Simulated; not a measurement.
# B2Cl4O8, PBE: a self-consistent calculation at fixed positions

Program: an electronic-structure code (development build), plane waves with its own PAW datasets. The cell is a known structure type with other elements put in, at an estimated volume. It was generated, and needn't be a real material.

## Input

Lengths are in Å, energies in eV and positions fractional. Keys for the starting density, mixing and convergence are left out.

```yaml
crystal:
  lattice:
    - [6.267968, 0.0, 0.0]
    - [-2.124777, 5.664881, 0.0]
    - [-0.499469, -1.362011, 8.004745]
  atoms:
    - { symbol: B, position: [0.1188, 0.986, 0.2615] }
    - { symbol: B, position: [0.8812, 0.014, 0.7385] }
    - { symbol: Cl, position: [0.291, 0.7223, 0.0504] }
    - { symbol: Cl, position: [0.709, 0.2777, 0.9496] }
    - { symbol: Cl, position: [0.7505, 0.7607, 0.413] }
    - { symbol: Cl, position: [0.2495, 0.2393, 0.587] }
    - { symbol: O, position: [0.8177, 0.8129, 0.0434] }
    - { symbol: O, position: [0.1823, 0.1871, 0.9566] }
    - { symbol: O, position: [0.9848, 0.2895, 0.2715] }
    - { symbol: O, position: [0.0152, 0.7105, 0.7285] }
    - { symbol: O, position: [0.4788, 0.2409, 0.2663] }
    - { symbol: O, position: [0.5212, 0.7591, 0.7337] }
    - { symbol: O, position: [0.2493, 0.7491, 0.4154] }
    - { symbol: O, position: [0.7507, 0.2509, 0.5846] }
kpoints:
  mp_grid: { grid: [3, 3, 3], shift: [0.0, 0.5, 0.0] }
magnetization:
  spin_polarized: false
scf:
  occupations: { method: fermi_dirac }
  lower_state_search: "off"
hamiltonian:
  pseudopotentials: { kind: paw }
  xc: pbe
basis:
  ecutwfc: 420
```

## Result

- Free energy: -9118.8405 eV per cell, -651.3457 eV per atom (its zero depends on the PAW datasets)
- Energy extrapolated to zero smearing: -9118.2365 eV per cell
- Valence electrons: 82
- k-points at the start of the run: 14
- Spin: not polarised

Electrons near each atom are the smooth valence density's integral over a sphere (radii in Å: B 1.15, Cl 1.28, O 0.95). The spheres may overlap, only waves up to 11 Å⁻¹ are summed, and the values aren't ionic charges.

| Atom | Electrons |
|---|---|
| B 1 | 1.68 |
| B 2 | 1.68 |
| Cl 3 | 5.77 |
| Cl 4 | 5.77 |
| Cl 5 | 5.82 |
| Cl 6 | 5.82 |
| O 7 | 5.08 |
| O 8 | 5.08 |
| O 9 | 5.07 |
| O 10 | 5.07 |
| O 11 | 5.09 |
| O 12 | 5.09 |
| O 13 | 5.06 |
| O 14 | 5.06 |

Long-wave Fourier components of the smooth valence density, as its integral over the cell times exp(-iG·r), in electrons:

| h k l | d, Å | Re | Im |
|---|---|---|---|
| 0 0 1 | 8.005 | -0.72 | 0.00 |
| 1 0 0 | 5.828 | 4.83 | 0.00 |
| 0 1 0 | 5.585 | 4.98 | 0.00 |
| 1 -1 0 | 5.053 | 0.72 | 0.00 |
| 1 0 -1 | 4.999 | 4.40 | 0.00 |
| 0 1 -1 | 4.990 | 5.28 | 0.00 |
| 1 0 1 | 4.469 | -2.11 | 0.00 |
| 1 -1 1 | 4.373 | 0.50 | 0.00 |
| 0 1 1 | 4.257 | -2.21 | 0.00 |
| 1 -1 -1 | 4.179 | 3.69 | 0.00 |
| 0 0 2 | 4.002 | 2.67 | 0.00 |
| 0 1 -2 | 3.547 | 3.19 | 0.00 |
| 1 0 -2 | 3.496 | -0.86 | 0.00 |
| 1 1 0 | 3.454 | 1.63 | 0.00 |

This state isn't known to be the ground state.
